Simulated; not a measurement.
# Eu2S2, r2SCAN: a self-consistent calculation at fixed positions

Program: an electronic-structure code (development build), plane waves with its own PAW datasets. The cell matches entry 9008632 of the Crystallography Open Database, at 0.988 times its volume per atom.

## Input

Lengths are in Å, energies in eV and positions fractional. Keys for the starting density, mixing and convergence are left out.

```yaml
crystal:
  lattice:
    - [2.96664757, 2.96664757, 5.93329514]
    - [-2.96664757, 2.96664757, 0.0]
    - [2.96664757, 2.96664757, 0.0]
  atoms:
    - { symbol: Eu, position: [0.0, 0.0, 0.0] }
    - { symbol: Eu, position: [0.5, 0.5, 0.0] }
    - { symbol: S, position: [0.0, 0.5, 0.5] }
    - { symbol: S, position: [0.5, 0.0, 0.5] }
kpoints:
  mp_grid: { grid: [3, 4, 5], shift: [0.5, 0.0, 0.5] }
magnetization:
  spin_polarized: true
scf:
  occupations: { method: fermi_dirac }
hamiltonian:
  pseudopotentials: { kind: paw }
  xc: r2scan
basis:
  ecutwfc: 500
```

## Result

- Free energy: -19381.9210 eV per cell, -4845.4802 eV per atom (its zero depends on the PAW datasets)
- Energy extrapolated to zero smearing: -19381.8840 eV per cell
- Valence electrons: 46
- k-points at the start of the run: 24
- Spin: collinear
- Total spin moment of the cell: about 13.9 μB

Electrons near each atom are the smooth valence density's integral over a sphere (radii in Å: Eu 1.40, S 1.32). The spheres may overlap, only waves up to 11 Å⁻¹ are summed, and the values aren't ionic charges. The spin moments are the program's own, from other spheres that don't overlap.

| Atom | Electrons | Spin moment, μB |
|---|---|---|
| Eu 1 | 14.80 | 6.79 |
| Eu 2 | 14.80 | 6.79 |
| S 3 | 5.40 | -0.07 |
| S 4 | 5.40 | -0.07 |

Long-wave Fourier components of the smooth valence density, as its integral over the cell times exp(-iG·r), in electrons:

| h k l | d, Å | Re | Im |
|---|---|---|---|
| 0 0 1 | 3.426 | 15.1 | 0.00 |
| 1 1 0 | 3.426 | 15.1 | 0.00 |
| 1 -1 0 | 3.426 | 15.1 | 0.00 |
| 2 0 1 | 3.426 | 15.1 | 0.00 |
| 1 1 1 | 2.967 | 24.7 | 0.00 |
| 1 -1 1 | 2.967 | 24.7 | 0.00 |
| 2 0 0 | 2.967 | 24.7 | 0.00 |
| 0 2 0 | 2.098 | 14.9 | 0.00 |
| 1 1 -1 | 2.098 | 14.9 | 0.00 |
| 1 -1 -1 | 2.098 | 14.9 | 0.00 |
| 2 0 2 | 2.098 | 14.9 | 0.00 |
| 3 1 1 | 2.098 | 14.9 | 0.00 |
| 3 -1 1 | 2.098 | 14.9 | 0.00 |
| 0 2 1 | 1.789 | 9.27 | 0.00 |

This state isn't known to be the ground state.
